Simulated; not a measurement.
# Yb4Pt4Si4, PBE: a self-consistent calculation at fixed positions

Program: an electronic-structure code (development build), plane waves with its own PAW datasets. The cell is a known structure type with other elements put in, then strained and with its atoms displaced. It was generated, and needn't be a real material.

## Input

Lengths are in Å, energies in eV and positions fractional. Keys for the starting density, mixing and convergence are left out.

```yaml
crystal:
  lattice:
    - [6.644241, 0.135749, 0.152151]
    - [0.083056, 4.163763, -0.018351]
    - [0.162465, -0.032027, 7.125753]
  atoms:
    - { symbol: Yb, position: [0.017978, 0.256775, 0.703485] }
    - { symbol: Yb, position: [0.484623, 0.702305, 0.224431] }
    - { symbol: Yb, position: [0.463883, 0.246341, 0.805022] }
    - { symbol: Yb, position: [0.987721, 0.754877, 0.295274] }
    - { symbol: Pt, position: [0.172293, 0.250893, 0.076149] }
    - { symbol: Pt, position: [0.317241, 0.765529, 0.592284] }
    - { symbol: Pt, position: [0.673589, 0.278859, 0.439772] }
    - { symbol: Pt, position: [0.820394, 0.754575, 0.918261] }
    - { symbol: Si, position: [0.315796, 0.245557, 0.42054] }
    - { symbol: Si, position: [0.179638, 0.777199, 0.962524] }
    - { symbol: Si, position: [0.799172, 0.242858, 0.068384] }
    - { symbol: Si, position: [0.709477, 0.759032, 0.556875] }
kpoints:
  mp_grid: { grid: [3, 4, 3], shift: [0.5, 0.5, 0.0] }
magnetization:
  spin_polarized: false
scf:
  occupations: { method: fermi_dirac }
  lower_state_search: "off"
hamiltonian:
  pseudopotentials: { kind: paw }
  xc: pbe
basis:
  ecutwfc: 420
```

## Result

- Free energy: -107823.2406 eV per cell, -8985.2701 eV per atom (its zero depends on the PAW datasets)
- Energy extrapolated to zero smearing: -107823.0124 eV per cell
- Valence electrons: 184
- k-points at the start of the run: 18
- Spin: not polarised

Electrons near each atom are the smooth valence density's integral over a sphere (radii in Å: Yb 1.40, Pt 1.40, Si 1.40). The spheres may overlap, only waves up to 11 Å⁻¹ are summed, and the values aren't ionic charges.

| Atom | Electrons |
|---|---|
| Yb 1 | 22.32 |
| Yb 2 | 22.40 |
| Yb 3 | 22.34 |
| Yb 4 | 22.38 |
| Pt 5 | 17.62 |
| Pt 6 | 17.36 |
| Pt 7 | 17.53 |
| Pt 8 | 17.38 |
| Si 9 | 3.98 |
| Si 10 | 4.39 |
| Si 11 | 3.89 |
| Si 12 | 4.13 |

Long-wave Fourier components of the smooth valence density, as its integral over the cell times exp(-iG·r), in electrons:

| h k l | d, Å | Re | Im |
|---|---|---|---|
| 0 0 1 | 7.120 | -1.46 | 1.35 |
| 1 0 0 | 6.635 | 1.11 | -7.57 |
| 1 0 1 | 4.969 | 10.2 | -2.25 |
| 1 0 -1 | 4.747 | -0.71 | -3.32 |
| 0 1 0 | 4.161 | -5.65 | -0.68 |
| 0 1 -1 | 3.609 | -42.2 | -8.66 |
| 1 1 0 | 3.591 | -0.49 | -1.32 |
| 0 1 1 | 3.576 | 43.9 | 3.76 |
| 0 0 2 | 3.560 | -28.9 | 3.00 |
| 1 -1 0 | 3.462 | 11.3 | -3.30 |
| 2 0 0 | 3.317 | 33.7 | 8.39 |
| 1 1 1 | 3.228 | -30.6 | -6.87 |
| 1 0 2 | 3.199 | -29.8 | 2.59 |
| 1 1 -1 | 3.186 | -32.1 | 15.7 |

This state isn't known to be the ground state.
